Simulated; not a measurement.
# FeF6Rb2K, r2SCAN: a self-consistent calculation at fixed positions

Program: an electronic-structure code (development build), plane waves with its own PAW datasets. The cell is a slab in vacuum. It was generated, and needn't be a real material.

## Input

Lengths are in Å, energies in eV and positions fractional. Keys for the starting density, mixing and convergence are left out.

```yaml
crystal:
  lattice:
    - [6.14603, 0.0, 0.0]
    - [-2.991309, -5.440704, 0.0]
    - [0.0, 0.0, 16.531758]
  atoms:
    - { symbol: Fe, position: [0.264241, 0.694486, 0.273554] }
    - { symbol: F, position: [0.824791, 0.205162, 0.039227] }
    - { symbol: F, position: [0.429486, 0.995911, 0.209518] }
    - { symbol: F, position: [0.398022, 0.585249, 0.21339] }
    - { symbol: F, position: [0.830897, 0.758928, 0.028765] }
    - { symbol: F, position: [0.25616, 0.204483, 0.026532] }
    - { symbol: F, position: [0.003964, 0.593871, 0.201873] }
    - { symbol: Rb, position: [0.360782, 0.788318, 0.032965] }
    - { symbol: Rb, position: [0.971255, 0.043587, 0.202357] }
    - { symbol: K, position: [0.672911, 0.38483, 0.127382] }
kpoints:
  mp_grid: { grid: [4, 4, 1], shift: [0.5, 0.5, 0.0] }
magnetization:
  spin_polarized: false
scf:
  occupations: { method: fermi_dirac }
  lower_state_search: "off"
hamiltonian:
  pseudopotentials: { kind: paw }
  xc: r2scan
basis:
  ecutwfc: 500
```

## Result

- Free energy: -17442.2940 eV per cell, -1744.2294 eV per atom (its zero depends on the PAW datasets)
- Energy extrapolated to zero smearing: -17442.1675 eV per cell
- Valence electrons: 85
- k-points at the start of the run: 8
- Spin: not polarised

Electrons near each atom are the smooth valence density's integral over a sphere (radii in Å: Fe 1.40, F 0.96, Rb 1.40, K 1.40). The spheres may overlap, only waves up to 11 Å⁻¹ are summed, and the values aren't ionic charges.

| Atom | Electrons |
|---|---|
| Fe 1 | 16.62 |
| F 2 | 6.60 |
| F 3 | 6.69 |
| F 4 | 6.83 |
| F 5 | 6.56 |
| F 6 | 6.53 |
| F 7 | 6.75 |
| Rb 8 | 7.44 |
| Rb 9 | 7.44 |
| K 10 | 8.00 |

Long-wave Fourier components of the smooth valence density, as its integral over the cell times exp(-iG·r), in electrons:

| h k l | d, Å | Re | Im |
|---|---|---|---|
| 0 0 1 | 16.532 | 41.2 | -56.0 |
| 0 0 2 | 8.266 | -12.4 | -29.7 |
| 0 0 3 | 5.511 | 3.34 | 10.9 |
| 0 1 0 | 5.441 | -2.54 | 14.1 |
| 1 0 0 | 5.386 | -0.98 | -13.2 |
| 1 -1 0 | 5.317 | -16.0 | 4.08 |
| 0 1 1 | 5.168 | 17.8 | 2.09 |
| 0 1 -1 | 5.168 | -11.4 | -9.18 |
| 1 0 1 | 5.121 | -13.5 | 6.85 |
| 1 0 -1 | 5.121 | 15.2 | 3.38 |
| 1 -1 1 | 5.061 | 5.80 | 14.1 |
| 1 -1 -1 | 5.061 | -2.79 | -19.8 |
| 0 1 2 | 4.545 | 2.65 | -15.8 |
| 0 1 -2 | 4.545 | 14.0 | -16.9 |

This state isn't known to be the ground state.
